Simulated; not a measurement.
# La4S6, HSE06: a self-consistent calculation at fixed positions

Program: an electronic-structure code (development build), plane waves with its own PAW datasets. The cell is a known structure type with other elements put in, at an estimated volume. It was generated, and needn't be a real material.

## Input

Lengths are in Å, energies in eV and positions fractional. Keys for the starting density, mixing and convergence are left out.

```yaml
crystal:
  lattice:
    - [3.380981, 5.856028, 0.0]
    - [-3.380981, 5.856028, 0.0]
    - [-3.380981, 1.952006, 6.339411]
  atoms:
    - { symbol: La, position: [0.5, 0.0, 0.5] }
    - { symbol: La, position: [0.0, 0.0, 0.0] }
    - { symbol: La, position: [0.3333, 0.3334, 0.9999] }
    - { symbol: La, position: [0.6667, 0.6666, 0.0001] }
    - { symbol: S, position: [0.5833, 0.1667, 0.75] }
    - { symbol: S, position: [0.25, 0.8333, 0.75] }
    - { symbol: S, position: [0.9167, 0.5, 0.75] }
    - { symbol: S, position: [0.4167, 0.8333, 0.25] }
    - { symbol: S, position: [0.75, 0.1667, 0.25] }
    - { symbol: S, position: [0.0833, 0.5, 0.25] }
kpoints:
  mp_grid: { grid: [2, 2, 2], shift: [0, 0, 0] }
magnetization:
  spin_polarized: false
scf:
  occupations: { method: fermi_dirac, width: 0.0187 }
hamiltonian:
  pseudopotentials: { kind: paw }
  xc: hse06
basis:
  ecutwfc: 420
```

## Result

The hybrid ran on the mesh above. Its free energy and density were then corrected to a 3×4×3 mesh, by adding the change that a PBE run showed between the two meshes.

- Free energy: -30452.5293 eV per cell, -3045.2529 eV per atom (its zero depends on the PAW datasets)
- Valence electrons: 80
- k-points at the start of the run: 4
- Spin: not polarised

Electrons near each atom are the smooth valence density's integral over a sphere (radii in Å: La 1.40, S 1.32). The spheres may overlap, only waves up to 11 Å⁻¹ are summed, and the values aren't ionic charges.

| Atom | Electrons |
|---|---|
| La 1 | 8.30 |
| La 2 | 8.28 |
| La 3 | 8.34 |
| La 4 | 8.34 |
| S 5 | 5.52 |
| S 6 | 5.52 |
| S 7 | 5.52 |
| S 8 | 5.52 |
| S 9 | 5.52 |
| S 10 | 5.52 |

Long-wave Fourier components of the smooth valence density, as its integral over the cell times exp(-iG·r), in electrons:

| h k l | d, Å | Re | Im |
|---|---|---|---|
| 0 0 1 | 6.339 | 16.8 | 0.00 |
| 0 1 1 | 5.597 | -7.79 | 0.00 |
| 1 0 0 | 5.597 | -7.79 | 0.00 |
| 1 1 0 | 5.597 | -7.79 | 0.00 |
| 0 1 0 | 4.986 | 7.13 | 0.00 |
| 1 0 -1 | 4.986 | 7.13 | 0.00 |
| 1 1 1 | 4.986 | 7.13 | 0.00 |
| 0 1 2 | 3.691 | 5.22 | 0.00 |
| 1 1 -1 | 3.691 | 5.22 | 0.00 |
| 1 0 1 | 3.691 | 5.22 | 0.00 |
| 1 2 1 | 3.381 | 9.46 | 0.00 |
| 1 -1 -1 | 3.381 | 9.46 | 0.00 |
| 2 1 0 | 3.381 | 9.46 | 0.00 |
| 1 0 -2 | 3.190 | -4.22 | 0.00 |

This state isn't known to be the ground state.
